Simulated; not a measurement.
# HgAg2Pb4, a composed functional: a self-consistent calculation at fixed positions

Program: an electronic-structure code (development build), plane waves with its own PAW datasets. The cell is a known structure type with other elements put in, at an estimated volume, with no exact symmetry. It was generated, and needn't be a real material.

## Input

Lengths are in Å, energies in eV and positions fractional. Keys for the starting density, mixing and convergence are left out.

```yaml
crystal:
  lattice:
    - [5.91422459, -0.0161881, -0.05277722]
    - [-0.0161881, 5.83354035, 0.07648433]
    - [-0.05277722, 0.07648433, 5.9163786]
  atoms:
    - { symbol: Hg, position: [0.981006, 0.978101, 0.979238] }
    - { symbol: Ag, position: [0.947254, 0.489065, 0.524705] }
    - { symbol: Ag, position: [0.48463, 0.983733, 0.511457] }
    - { symbol: Pb, position: [0.248909, 0.293381, 0.234353] }
    - { symbol: Pb, position: [0.248435, 0.743228, 0.760521] }
    - { symbol: Pb, position: [0.751713, 0.759011, 0.217693] }
    - { symbol: Pb, position: [0.730887, 0.258096, 0.754322] }
kpoints:
  mp_grid: { grid: [2, 2, 2], shift: [0, 0, 0] }
magnetization:
  spin_polarized: false
scf:
  occupations: { method: methfessel_paxton, width: 0.0106 }
hamiltonian:
  pseudopotentials: { kind: paw }
  xc:
    exchange: pbe
    correlation: pbe
    exx: { coeff: 0.269, omega: 0.305 }
basis:
  ecutwfc: 420
```

## Result

The hybrid ran on the mesh above. Its free energy and density were then corrected to a 3×3×3 mesh, by adding the change that a PBE run showed between the two meshes.

- Free energy: -76638.8849 eV per cell, -10948.4121 eV per atom (its zero depends on the PAW datasets)
- Valence electrons: 114
- k-points at the start of the run: 8
- Spin: not polarised

Electrons near each atom are the smooth valence density's integral over a sphere (radii in Å: Hg 1.40, Ag 1.40, Pb 1.40). The spheres may overlap, only waves up to 11 Å⁻¹ are summed, and the values aren't ionic charges.

| Atom | Electrons |
|---|---|
| Hg 1 | 19.13 |
| Ag 2 | 18.46 |
| Ag 3 | 18.32 |
| Pb 4 | 11.96 |
| Pb 5 | 12.22 |
| Pb 6 | 12.26 |
| Pb 7 | 12.32 |

Long-wave Fourier components of the smooth valence density, as its integral over the cell times exp(-iG·r), in electrons:

| h k l | d, Å | Re | Im |
|---|---|---|---|
| 0 0 1 | 5.914 | -11.7 | 6.40 |
| 1 0 0 | 5.913 | 15.4 | 5.87 |
| 0 1 0 | 5.832 | 13.7 | 3.37 |
| 1 0 -1 | 4.219 | 17.2 | -2.86 |
| 0 1 1 | 4.208 | 14.9 | 4.92 |
| 1 -1 0 | 4.163 | -14.7 | -2.34 |
| 1 0 1 | 4.145 | 15.1 | 0.90 |
| 1 1 0 | 4.142 | -13.6 | -0.61 |
| 0 1 -1 | 4.100 | 14.8 | 1.11 |
| 1 -1 -1 | 3.455 | 37.9 | 38.0 |
| 1 1 1 | 3.402 | 39.6 | 43.6 |
| 1 1 -1 | 3.383 | 34.9 | -19.7 |
| 1 -1 1 | 3.356 | 46.0 | -30.2 |
| 0 0 2 | 2.957 | 7.56 | -5.45 |

This state isn't known to be the ground state.
